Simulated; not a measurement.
# Au2Cs2, PBE: a self-consistent calculation at fixed positions

Program: an electronic-structure code (development build), plane waves with its own PAW datasets. The cell is strained, with displaced atoms. It was generated, and needn't be a real material.

## Input

Lengths are in Å, energies in eV and positions fractional. Keys for the starting density, mixing and convergence are left out.

```yaml
crystal:
  lattice:
    - [8.431264, 0.017024, 0.069152]
    - [0.008512, 4.246744, -0.000819]
    - [0.034576, -0.000819, 4.171163]
  atoms:
    - { symbol: Au, position: [0.966464, 0.054337, 0.960753] }
    - { symbol: Au, position: [0.503695, 0.930708, 0.960945] }
    - { symbol: Cs, position: [0.257996, 0.538386, 0.47602] }
    - { symbol: Cs, position: [0.730673, 0.538809, 0.538799] }
kpoints:
  mp_grid: { grid: [2, 4, 4], shift: [0.0, 0.5, 0.0] }
magnetization:
  spin_polarized: false
scf:
  occupations: { method: fermi_dirac }
  lower_state_search: "off"
hamiltonian:
  pseudopotentials: { kind: paw }
  xc: pbe
basis:
  ecutwfc: 420
```

## Result

- Free energy: -37641.0533 eV per cell, -9410.2633 eV per atom (its zero depends on the PAW datasets)
- Energy extrapolated to zero smearing: -37641.0532 eV per cell
- Valence electrons: 56
- k-points at the start of the run: 16
- Spin: not polarised

Electrons near each atom are the smooth valence density's integral over a sphere (radii in Å: Au 1.40, Cs 1.40). The spheres may overlap, only waves up to 11 Å⁻¹ are summed, and the values aren't ionic charges.

| Atom | Electrons |
|---|---|
| Au 1 | 17.77 |
| Au 2 | 17.82 |
| Cs 3 | 6.69 |
| Cs 4 | 6.71 |

Long-wave Fourier components of the smooth valence density, as its integral over the cell times exp(-iG·r), in electrons:

| h k l | d, Å | Re | Im |
|---|---|---|---|
| 1 0 0 | 8.430 | -1.67 | 4.13 |
| 0 1 0 | 4.247 | 17.9 | 3.69 |
| 2 0 0 | 4.215 | 18.7 | 4.71 |
| 0 0 1 | 4.171 | 19.1 | 7.64 |
| 1 1 0 | 3.799 | 1.79 | -7.64 |
| 1 -1 0 | 3.787 | 0.10 | 13.8 |
| 1 0 1 | 3.763 | -2.04 | 3.07 |
| 1 0 -1 | 3.714 | 2.85 | 3.34 |
| 2 1 0 | 2.998 | 28.4 | 4.44 |
| 2 0 1 | 2.990 | 26.6 | 9.77 |
| 2 -1 0 | 2.986 | 24.4 | 4.45 |
| 0 1 -1 | 2.976 | 26.9 | -5.40 |
| 0 1 1 | 2.975 | 26.2 | 4.65 |
| 2 0 -1 | 2.941 | 27.8 | -0.69 |

This state isn't known to be the ground state.
